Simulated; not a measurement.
# Sm2Se8Ge2K2, PBE: a self-consistent calculation at fixed positions

Program: an electronic-structure code (development build), plane waves with its own PAW datasets. The cell is strained, with displaced atoms. It was generated, and needn't be a real material.

## Input

Lengths are in Å, energies in eV and positions fractional. Keys for the starting density, mixing and convergence are left out.

```yaml
crystal:
  lattice:
    - [6.910537, 0.012066, -0.126663]
    - [0.012457, 7.089375, 0.042136]
    - [-3.017742, 0.046284, 8.598924]
  atoms:
    - { symbol: Sm, position: [0.283688, 0.307189, 0.476895] }
    - { symbol: Sm, position: [0.700091, 0.831213, 0.593534] }
    - { symbol: Se, position: [0.508302, 0.100128, 0.680453] }
    - { symbol: Se, position: [0.562776, 0.515299, 0.300922] }
    - { symbol: Se, position: [0.560857, 0.505192, 0.749674] }
    - { symbol: Se, position: [0.47612, 0.039645, 0.327247] }
    - { symbol: Ge, position: [0.28262, 0.756917, 0.662996] }
    - { symbol: Ge, position: [0.73904, 0.258874, 0.319394] }
    - { symbol: Se, position: [0.91987, 0.233933, 0.200281] }
    - { symbol: Se, position: [0.078278, 0.772412, 0.864706] }
    - { symbol: Se, position: [0.095602, 0.70909, 0.452744] }
    - { symbol: Se, position: [0.919701, 0.219143, 0.567004] }
    - { symbol: K, position: [0.776243, 0.80962, 0.082015] }
    - { symbol: K, position: [0.294194, 0.288973, 0.948836] }
kpoints:
  mp_grid: { grid: [3, 3, 2], shift: [0.0, 0.0, 0.5] }
magnetization:
  spin_polarized: false
scf:
  occupations: { method: fermi_dirac }
  lower_state_search: "off"
hamiltonian:
  pseudopotentials: { kind: paw }
  xc: pbe
basis:
  ecutwfc: 420
```

## Result

- Free energy: -71906.8488 eV per cell, -5136.2035 eV per atom (its zero depends on the PAW datasets)
- Energy extrapolated to zero smearing: -71906.0746 eV per cell
- Valence electrons: 206
- k-points at the start of the run: 9
- Spin: not polarised

Electrons near each atom are the smooth valence density's integral over a sphere (radii in Å: Sm 1.40, Se 1.40, Ge 1.40, K 1.40). The spheres may overlap, only waves up to 11 Å⁻¹ are summed, and the values aren't ionic charges.

| Atom | Electrons |
|---|---|
| Sm 1 | 13.83 |
| Sm 2 | 13.72 |
| Se 3 | 15.25 |
| Se 4 | 15.20 |
| Se 5 | 15.01 |
| Se 6 | 15.12 |
| Ge 7 | 13.44 |
| Ge 8 | 14.24 |
| Se 9 | 15.57 |
| Se 10 | 14.91 |
| Se 11 | 15.49 |
| Se 12 | 15.20 |
| K 13 | 7.79 |
| K 14 | 7.80 |

Long-wave Fourier components of the smooth valence density, as its integral over the cell times exp(-iG·r), in electrons:

| h k l | d, Å | Re | Im |
|---|---|---|---|
| 0 0 1 | 8.542 | -56.0 | 3.65 |
| 0 1 0 | 7.089 | 2.14 | -12.0 |
| 1 0 0 | 6.479 | -16.8 | 8.61 |
| 1 0 -1 | 6.332 | -9.18 | 7.40 |
| 0 1 1 | 5.488 | -37.0 | 13.0 |
| 0 1 -1 | 5.423 | 28.4 | 6.82 |
| 1 1 0 | 4.800 | 19.0 | 13.1 |
| 1 -1 0 | 4.765 | -12.3 | -5.33 |
| 1 -1 -1 | 4.727 | 10.2 | -15.8 |
| 1 1 -1 | 4.718 | 15.9 | -1.13 |
| 1 0 1 | 4.467 | 32.9 | -4.87 |
| 1 0 -2 | 4.325 | 18.7 | -21.4 |
| 0 0 2 | 4.271 | -20.9 | 1.09 |
| 1 1 1 | 3.799 | -13.8 | -2.11 |

This state isn't known to be the ground state.
